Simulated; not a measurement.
# I2Gd2O4H8, a composed functional: a self-consistent calculation at fixed positions

Program: an electronic-structure code (development build), plane waves with its own PAW datasets. The cell is a known structure type with other elements put in, at an estimated volume. It was generated, and needn't be a real material.

## Input

Lengths are in Å, energies in eV and positions fractional. Keys for the starting density, mixing and convergence are left out.

```yaml
crystal:
  lattice:
    - [6.175197, 0.0, 0.0]
    - [-3.07409, 6.686632, 0.0]
    - [-1.076466, -3.205357, 6.557075]
  atoms:
    - { symbol: I, position: [0.13488, 0.877, 0.22314] }
    - { symbol: I, position: [0.86512, 0.123, 0.77686] }
    - { symbol: Gd, position: [0.81825, 0.64198, 0.48136] }
    - { symbol: Gd, position: [0.18175, 0.35802, 0.51864] }
    - { symbol: O, position: [0.38251, 0.51221, 0.2879] }
    - { symbol: O, position: [0.61749, 0.48779, 0.7121] }
    - { symbol: O, position: [0.21524, 0.7204, 0.71123] }
    - { symbol: O, position: [0.78476, 0.2796, 0.28877] }
    - { symbol: H, position: [0.382028, 0.848174, 0.733314] }
    - { symbol: H, position: [0.617972, 0.151826, 0.266686] }
    - { symbol: H, position: [0.210063, 0.74433, 0.852573] }
    - { symbol: H, position: [0.789937, 0.25567, 0.147427] }
    - { symbol: H, position: [0.274529, 0.378016, 0.152909] }
    - { symbol: H, position: [0.725471, 0.621984, 0.847091] }
    - { symbol: H, position: [0.34703, 0.632456, 0.283509] }
    - { symbol: H, position: [0.65297, 0.367544, 0.716491] }
kpoints:
  mp_grid: { grid: [4, 3, 3], shift: [0.5, 0.5, 0.5] }
magnetization:
  spin_polarized: false
scf:
  occupations: { method: fermi_dirac }
  lower_state_search: "off"
hamiltonian:
  pseudopotentials: { kind: paw }
  xc: { exchange: slater, correlation: vwn5 }
basis:
  ecutwfc: 420
```

## Result

- Free energy: -35306.1620 eV per cell, -2206.6351 eV per atom (its zero depends on the PAW datasets)
- Energy extrapolated to zero smearing: -35305.2222 eV per cell
- Valence electrons: 102
- k-points at the start of the run: 18
- Spin: not polarised

Electrons near each atom are the smooth valence density's integral over a sphere (radii in Å: I 1.40, Gd 1.40, O 0.95, H 0.66). The spheres may overlap, only waves up to 11 Å⁻¹ are summed, and the values aren't ionic charges.

| Atom | Electrons |
|---|---|
| I 1 | 15.10 |
| I 2 | 15.10 |
| Gd 3 | 15.94 |
| Gd 4 | 15.94 |
| O 5 | 5.94 |
| O 6 | 5.94 |
| O 7 | 5.94 |
| O 8 | 5.94 |
| H 9 | 0.93 |
| H 10 | 0.93 |
| H 11 | 0.94 |
| H 12 | 0.94 |
| H 13 | 0.93 |
| H 14 | 0.93 |
| H 15 | 0.93 |
| H 16 | 0.93 |

Long-wave Fourier components of the smooth valence density, as its integral over the cell times exp(-iG·r), in electrons:

| h k l | d, Å | Re | Im |
|---|---|---|---|
| 0 0 1 | 6.557 | -30.0 | 0.00 |
| 0 1 0 | 6.007 | -12.7 | 0.00 |
| 0 1 -1 | 5.906 | 14.2 | 0.00 |
| 1 -1 0 | 5.593 | 6.36 | 0.00 |
| 1 0 0 | 5.290 | 23.4 | 0.00 |
| 1 0 -1 | 5.014 | 7.36 | 0.00 |
| 1 -1 1 | 4.380 | -30.3 | 0.00 |
| 1 -1 -1 | 4.141 | 7.23 | 0.00 |
| 0 1 1 | 3.694 | 28.8 | 0.00 |
| 0 1 -2 | 3.624 | -23.3 | 0.00 |
| 1 1 -1 | 3.611 | 21.9 | 0.00 |
| 1 0 1 | 3.576 | -17.9 | 0.00 |
| 1 -2 1 | 3.503 | -13.1 | 0.00 |
| 1 -2 0 | 3.458 | -45.1 | 0.00 |

This state isn't known to be the ground state.
